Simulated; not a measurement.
# Ba2Cu3Br2O4, r2SCAN +U: a self-consistent calculation at fixed positions

Program: an electronic-structure code (development build), plane waves with its own PAW datasets. The cell is strained, with displaced atoms. It was generated, and needn't be a real material.

## Input

Lengths are in Å, energies in eV and positions fractional. Keys for the starting density, mixing and convergence are left out.

```yaml
crystal:
  lattice:
    - [0.006551, 5.657506, -0.009007]
    - [5.608467, 0.006551, -0.025834]
    - [2.841455, 2.843863, -7.457322]
  symmetry: { detect: false, time_reversal: true }
  atoms:
    - { symbol: Ba, position: [0.3703, 0.36364, 0.274302] }
    - { symbol: Ba, position: [0.617689, 0.628845, 0.73985] }
    - { symbol: Cu, position: [0.503239, 0.994273, 0.000472], spin: 1.0 }
    - { symbol: Cu, position: [0.993905, 0.507537, 0.005581], spin: 1.0 }
    - { symbol: Cu, position: [0.992237, 0.001303, 0.004077], spin: 1.0 }
    - { symbol: Br, position: [0.755537, 0.251244, 0.496835] }
    - { symbol: Br, position: [0.250393, 0.749544, 0.489682] }
    - { symbol: O, position: [0.244017, 0.262422, 0.993896] }
    - { symbol: O, position: [0.250119, 0.750808, 0.001151] }
    - { symbol: O, position: [0.749807, 0.734097, 0.008747] }
    - { symbol: O, position: [0.744687, 0.254351, 0.998858] }
kpoints:
  mp_grid: { grid: [4, 4, 3], shift: [0.0, 0.0, 0.5] }
magnetization:
  spin_polarized: true
scf:
  occupations: { method: gaussian, width: 0.1754 }
  lower_state_search: standard
hamiltonian:
  pseudopotentials: { kind: paw }
  xc: r2scan
  hubbard:
    projectors: all-electron-ortho-atomic
    sites: [{ species: Cu, l: d, u: 2.25, j: 0.89 }]
basis:
  ecutwfc: 500
```

## Result

- Free energy: -39689.5215 eV per cell, -3608.1383 eV per atom (its zero depends on the PAW datasets)
- Energy extrapolated to zero smearing: -39689.5196 eV per cell
- Valence electrons: 115
- k-points at the start of the run: 26
- Spin: collinear
- Total spin moment of the cell: about 1.0 μB

Electrons near each atom are the smooth valence density's integral over a sphere (radii in Å: Ba 1.40, Cu 1.40, Br 1.40, O 0.95). The spheres may overlap, only waves up to 11 Å⁻¹ are summed, and the values aren't ionic charges. The spin moments are the program's own, from other spheres that don't overlap.

| Atom | Electrons | Spin moment, μB |
|---|---|---|
| Ba 1 | 7.34 | 0.00 |
| Ba 2 | 7.32 | 0.00 |
| Cu 3 | 18.63 | -0.57 |
| Cu 4 | 18.92 | 0.57 |
| Cu 5 | 18.69 | 0.65 |
| Br 6 | 6.14 | 0.00 |
| Br 7 | 6.14 | 0.00 |
| O 8 | 5.66 | 0.08 |
| O 9 | 5.68 | 0.09 |
| O 10 | 5.70 | 0.07 |
| O 11 | 5.67 | 0.09 |

Long-wave Fourier components of the smooth valence density, as its integral over the cell times exp(-iG·r), in electrons:

| h k l | d, Å | Re | Im |
|---|---|---|---|
| 0 0 1 | 7.440 | 63.1 | -1.69 |
| 1 0 1 | 5.294 | 8.84 | 0.89 |
| 1 0 0 | 5.283 | 7.74 | 1.46 |
| 0 1 1 | 5.264 | 8.08 | 1.56 |
| 0 1 0 | 5.232 | 6.97 | 1.05 |
| 1 1 1 | 3.987 | -14.3 | 0.50 |
| 1 -1 0 | 3.978 | -14.3 | 0.48 |
| 1 0 2 | 3.735 | 25.0 | -0.50 |
| 0 1 2 | 3.732 | 23.2 | 0.83 |
| 1 0 -1 | 3.724 | 22.5 | 3.16 |
| 0 0 2 | 3.720 | 65.8 | -0.63 |
| 0 1 -1 | 3.699 | 21.5 | 1.57 |
| 1 1 2 | 3.527 | -9.31 | 1.30 |
| 1 -1 -1 | 3.514 | -8.18 | -0.38 |

This state isn't known to be the ground state.
